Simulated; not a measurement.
# TeBa, PBE: a self-consistent calculation at fixed positions

Program: an electronic-structure code (development build), plane waves with its own PAW datasets. The cell is a known structure type with other elements put in, at an estimated volume. It was generated, and needn't be a real material.

## Input

Lengths are in Å, energies in eV and positions fractional. Keys for the starting density, mixing and convergence are left out.

```yaml
crystal:
  lattice:
    - [0.0, 3.410501, 3.410501]
    - [3.410501, 0.0, 3.410501]
    - [3.410501, 3.410501, 0.0]
  atoms:
    - { symbol: Te, position: [0.25, 0.25, 0.25] }
    - { symbol: Ba, position: [0.0, 0.0, 0.0] }
kpoints:
  mp_grid: { grid: [5, 5, 5], shift: [0.0, 0.0, 0.0] }
magnetization:
  spin_polarized: false
scf:
  occupations: { method: fermi_dirac, width: 0.0475 }
  lower_state_search: "off"
hamiltonian:
  pseudopotentials: { kind: paw }
  xc: pbe
basis:
  ecutwfc: 420
```

## Result

- Free energy: -12931.0250 eV per cell, -6465.5125 eV per atom (its zero depends on the PAW datasets)
- Energy extrapolated to zero smearing: -12931.0250 eV per cell
- Valence electrons: 26
- k-points at the start of the run: 10
- Spin: not polarised

Electrons near each atom are the smooth valence density's integral over a sphere (radii in Å: Te 1.40, Ba 1.40). The spheres may overlap, only waves up to 11 Å⁻¹ are summed, and the values aren't ionic charges.

| Atom | Electrons |
|---|---|
| Te 1 | 14.45 |
| Ba 2 | 7.58 |

Long-wave Fourier components of the smooth valence density, as its integral over the cell times exp(-iG·r), in electrons:

| h k l | d, Å | Re | Im |
|---|---|---|---|
| 0 0 1 | 3.938 | 5.12 | -11.7 |
| 0 1 0 | 3.938 | 5.12 | -11.7 |
| 1 0 0 | 3.938 | 5.12 | -11.7 |
| 1 1 1 | 3.938 | 5.12 | 11.7 |
| 0 1 1 | 3.410 | -6.20 | 0.00 |
| 1 0 1 | 3.410 | -6.20 | 0.00 |
| 1 1 0 | 3.410 | -6.20 | 0.00 |
| 0 1 -1 | 2.412 | 9.58 | 0.00 |
| 1 0 -1 | 2.412 | 9.58 | 0.00 |
| 1 1 2 | 2.412 | 9.58 | 0.00 |
| 1 2 1 | 2.412 | 9.58 | 0.00 |
| 1 -1 0 | 2.412 | 9.58 | 0.00 |
| 2 1 1 | 2.412 | 9.58 | 0.00 |
| 0 1 2 | 2.057 | 1.11 | 6.15 |

This state isn't known to be the ground state.
